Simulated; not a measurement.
# CuCl2Ca2O2, r2SCAN +U: a self-consistent calculation at fixed positions

Program: an electronic-structure code (development build), plane waves with its own PAW datasets. The cell matches entry 1550295 of the Crystallography Open Database, at 1.037 times its volume per atom.

## Input

Lengths are in Å, energies in eV and positions fractional. Keys for the starting density, mixing and convergence are left out.

```yaml
crystal:
  lattice:
    - [-1.9577543, 1.9577543, 7.60836567]
    - [1.9577543, -1.9577543, 7.60836567]
    - [1.9577543, 1.9577543, -7.60836567]
  atoms:
    - { symbol: Cu, position: [0.5, 0.5, 0.0] }
    - { symbol: Cl, position: [0.31738, 0.31738, 0.0] }
    - { symbol: Cl, position: [0.68262, 0.68262, 0.0] }
    - { symbol: Ca, position: [0.10434, 0.10434, 0.0] }
    - { symbol: Ca, position: [0.89566, 0.89566, 0.0] }
    - { symbol: O, position: [0.5, 0.0, 0.5] }
    - { symbol: O, position: [0.0, 0.5, 0.5] }
kpoints:
  mp_grid: { grid: [5, 5, 6], shift: [0.0, 0.0, 0.5] }
magnetization:
  spin_polarized: true
scf:
  occupations: { method: fermi_dirac, width: 0.0138 }
hamiltonian:
  pseudopotentials: { kind: paw }
  xc: r2scan
  hubbard:
    projectors: all-electron-ortho-atomic
    sites: [{ species: Cu, l: d, u: 4.03, j: 0.91 }]
basis:
  ecutwfc: 500
```

## Result

- Free energy: -13589.1686 eV per cell, -1941.3098 eV per atom (its zero depends on the PAW datasets)
- Energy extrapolated to zero smearing: -13589.1684 eV per cell
- Valence electrons: 65
- k-points at the start of the run: 45
- Spin: collinear
- Total spin moment of the cell: about 0.8 μB

Electrons near each atom are the smooth valence density's integral over a sphere (radii in Å: Cu 1.40, Cl 1.28, Ca 1.40, O 0.95). The spheres may overlap, only waves up to 11 Å⁻¹ are summed, and the values aren't ionic charges. The spin moments are the program's own, from other spheres that don't overlap.

| Atom | Electrons | Spin moment, μB |
|---|---|---|
| Cu 1 | 19.08 | 0.57 |
| Cl 2 | 6.26 | 0.00 |
| Cl 3 | 6.26 | 0.00 |
| Ca 4 | 8.40 | 0.00 |
| Ca 5 | 8.40 | 0.00 |
| O 6 | 5.72 | 0.10 |
| O 7 | 5.72 | 0.10 |

Eigenvalues of the Hubbard occupation matrices (spin up; spin down):

- Cu 1 3d: 0.97 0.98 1.00 1.00 1.00; 0.44 0.98 1.00 1.00 1.00

Long-wave Fourier components of the smooth valence density, as its integral over the cell times exp(-iG·r), in electrons:

| h k l | d, Å | Re | Im |
|---|---|---|---|
| 1 1 -1 | 7.608 | 25.8 | 0.00 |
| 2 2 -2 | 3.804 | 13.5 | 0.00 |
| 0 1 0 | 3.792 | -9.09 | 0.00 |
| 0 1 -1 | 3.792 | -9.09 | 0.00 |
| 1 0 0 | 3.792 | -9.09 | 0.00 |
| 1 0 -1 | 3.792 | -9.09 | 0.00 |
| 1 2 -1 | 3.099 | -11.9 | 0.00 |
| 1 2 -2 | 3.099 | -11.9 | 0.00 |
| 2 1 -1 | 3.099 | -11.9 | 0.00 |
| 2 1 -2 | 3.099 | -11.9 | 0.00 |
| 0 0 1 | 2.769 | 22.0 | 0.00 |
| 1 -1 0 | 2.769 | 22.0 | 0.00 |
| 0 2 -1 | 2.602 | 4.19 | 0.00 |
| 1 1 0 | 2.602 | 4.19 | 0.00 |

This state isn't known to be the ground state.
